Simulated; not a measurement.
# Rb2MoCl6Na, a composed functional: a self-consistent calculation at fixed positions

Program: an electronic-structure code (development build), plane waves with its own PAW datasets. The cell is a known structure type with other elements put in, then strained and with its atoms displaced. It was generated, and needn't be a real material.

## Input

Lengths are in Å, energies in eV and positions fractional. Keys for the starting density, mixing and convergence are left out.

```yaml
crystal:
  lattice:
    - [-0.020506, 5.046847, 5.255396]
    - [5.398138, 0.02376, 5.21113]
    - [5.394343, 4.998787, 0.027554]
  atoms:
    - { symbol: Rb, position: [0.754383, 0.753685, 0.741717] }
    - { symbol: Rb, position: [0.259218, 0.268445, 0.256173] }
    - { symbol: Mo, position: [0.494133, 0.498708, 0.489057] }
    - { symbol: Cl, position: [0.259711, 0.736843, 0.731651] }
    - { symbol: Cl, position: [0.730029, 0.284172, 0.730746] }
    - { symbol: Cl, position: [0.741301, 0.243408, 0.271965] }
    - { symbol: Cl, position: [0.27537, 0.764098, 0.24255] }
    - { symbol: Cl, position: [0.710813, 0.742584, 0.276794] }
    - { symbol: Cl, position: [0.270245, 0.260988, 0.735636] }
    - { symbol: Na, position: [0.014081, 0.990543, 0.993793] }
kpoints:
  mp_grid: { grid: [3, 3, 3], shift: [0.0, 0.5, 0.5] }
magnetization:
  spin_polarized: false
scf:
  occupations: { method: fermi_dirac }
  lower_state_search: "off"
hamiltonian:
  pseudopotentials: { kind: paw }
  xc: { exchange: r2scan, correlation: pbe }
basis:
  ecutwfc: 500
```

## Result

- Free energy: -19529.4487 eV per cell, -1952.9449 eV per atom (its zero depends on the PAW datasets)
- Energy extrapolated to zero smearing: -19529.2691 eV per cell
- Valence electrons: 83
- k-points at the start of the run: 14
- Spin: not polarised

Electrons near each atom are the smooth valence density's integral over a sphere (radii in Å: Rb 1.40, Mo 1.40, Cl 1.28, Na 1.40). The spheres may overlap, only waves up to 11 Å⁻¹ are summed, and the values aren't ionic charges.

| Atom | Electrons |
|---|---|
| Rb 1 | 7.45 |
| Rb 2 | 7.45 |
| Mo 3 | 12.47 |
| Cl 4 | 6.26 |
| Cl 5 | 6.30 |
| Cl 6 | 6.26 |
| Cl 7 | 6.33 |
| Cl 8 | 6.30 |
| Cl 9 | 6.30 |
| Na 10 | 8.26 |

Long-wave Fourier components of the smooth valence density, as its integral over the cell times exp(-iG·r), in electrons:

| h k l | d, Å | Re | Im |
|---|---|---|---|
| 1 0 0 | 6.054 | -8.53 | -1.21 |
| 1 1 1 | 6.024 | -5.91 | -1.30 |
| 0 1 0 | 5.984 | -5.97 | 0.53 |
| 0 0 1 | 5.977 | -7.75 | -0.42 |
| 0 1 1 | 5.406 | 17.1 | 0.55 |
| 1 1 0 | 5.219 | 17.2 | -0.01 |
| 1 0 1 | 5.011 | 17.0 | 0.57 |
| 1 0 -1 | 3.761 | 18.1 | -3.60 |
| 1 2 1 | 3.749 | 17.3 | -3.31 |
| 1 -1 0 | 3.683 | 17.6 | -0.49 |
| 1 1 2 | 3.667 | 17.5 | 0.41 |
| 2 1 1 | 3.640 | 17.9 | -0.04 |
| 0 1 -1 | 3.589 | 17.6 | 1.27 |
| 1 -1 -1 | 3.237 | -3.85 | -1.32 |

This state isn't known to be the ground state.
